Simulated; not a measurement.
# Cl4Na2Pd, PBE: a self-consistent calculation at fixed positions

Program: an electronic-structure code (development build), plane waves with its own PAW datasets. The cell is disordered. It was generated, and needn't be a real material.

## Input

Lengths are in Å, energies in eV and positions fractional. Keys for the starting density, mixing and convergence are left out.

```yaml
crystal:
  lattice:
    - [6.118802, 0.797167, -0.023626]
    - [1.02271, 5.112626, -0.358214]
    - [0.273119, 0.789808, 5.709635]
  atoms:
    - { symbol: Cl, position: [0.06926, 0.407032, 0.869249] }
    - { symbol: Cl, position: [0.080122, 0.460504, 0.360742] }
    - { symbol: Cl, position: [0.39899, 0.66879, 0.210712] }
    - { symbol: Cl, position: [0.665305, 0.75672, 0.872049] }
    - { symbol: Na, position: [0.540988, 0.322893, 0.656067] }
    - { symbol: Na, position: [0.870567, 0.045043, 0.183173] }
    - { symbol: Pd, position: [0.128544, 0.901056, 0.676575] }
kpoints:
  mp_grid: { grid: [3, 4, 3], shift: [0.5, 0.0, 0.0] }
magnetization:
  spin_polarized: false
scf:
  occupations: { method: fermi_dirac }
  lower_state_search: "off"
hamiltonian:
  pseudopotentials: { kind: paw }
  xc: pbe
basis:
  ecutwfc: 420
```

## Result

- Free energy: -14266.3427 eV per cell, -2038.0490 eV per atom (its zero depends on the PAW datasets)
- Energy extrapolated to zero smearing: -14266.2462 eV per cell
- Valence electrons: 64
- k-points at the start of the run: 19
- Spin: not polarised

Electrons near each atom are the smooth valence density's integral over a sphere (radii in Å: Cl 1.28, Na 1.40, Pd 1.40). The spheres may overlap, only waves up to 11 Å⁻¹ are summed, and the values aren't ionic charges.

| Atom | Electrons |
|---|---|
| Cl 1 | 6.12 |
| Cl 2 | 6.09 |
| Cl 3 | 6.09 |
| Cl 4 | 6.13 |
| Na 5 | 8.14 |
| Na 6 | 8.13 |
| Pd 7 | 16.86 |

Long-wave Fourier components of the smooth valence density, as the integral over the cell of the density times exp(-iG·r), in electrons:

| h k l | d, Å | Re | Im |
|---|---|---|---|
| 1 0 0 | 5.840 | 11.5 | -7.49 |
| 0 0 1 | 5.750 | -2.49 | 11.9 |
| 0 1 0 | 4.941 | 3.99 | 5.70 |
| 1 1 0 | 4.552 | 15.7 | 2.60 |
| 1 0 1 | 4.179 | 5.49 | 8.22 |
| 1 0 -1 | 4.020 | -6.97 | 7.77 |
| 0 1 1 | 3.862 | -2.44 | 6.37 |
| 1 1 1 | 3.726 | -5.93 | -0.07 |
| 0 1 -1 | 3.643 | 1.54 | -1.48 |
| 1 1 -1 | 3.430 | -9.42 | -6.60 |
| 1 -1 0 | 3.292 | 4.35 | -0.88 |
| 2 1 0 | 2.959 | -3.76 | -6.19 |
| 2 0 0 | 2.920 | 8.19 | -13.1 |
| 1 -1 -1 | 2.879 | -20.1 | 10.7 |

This state isn't known to be the ground state.
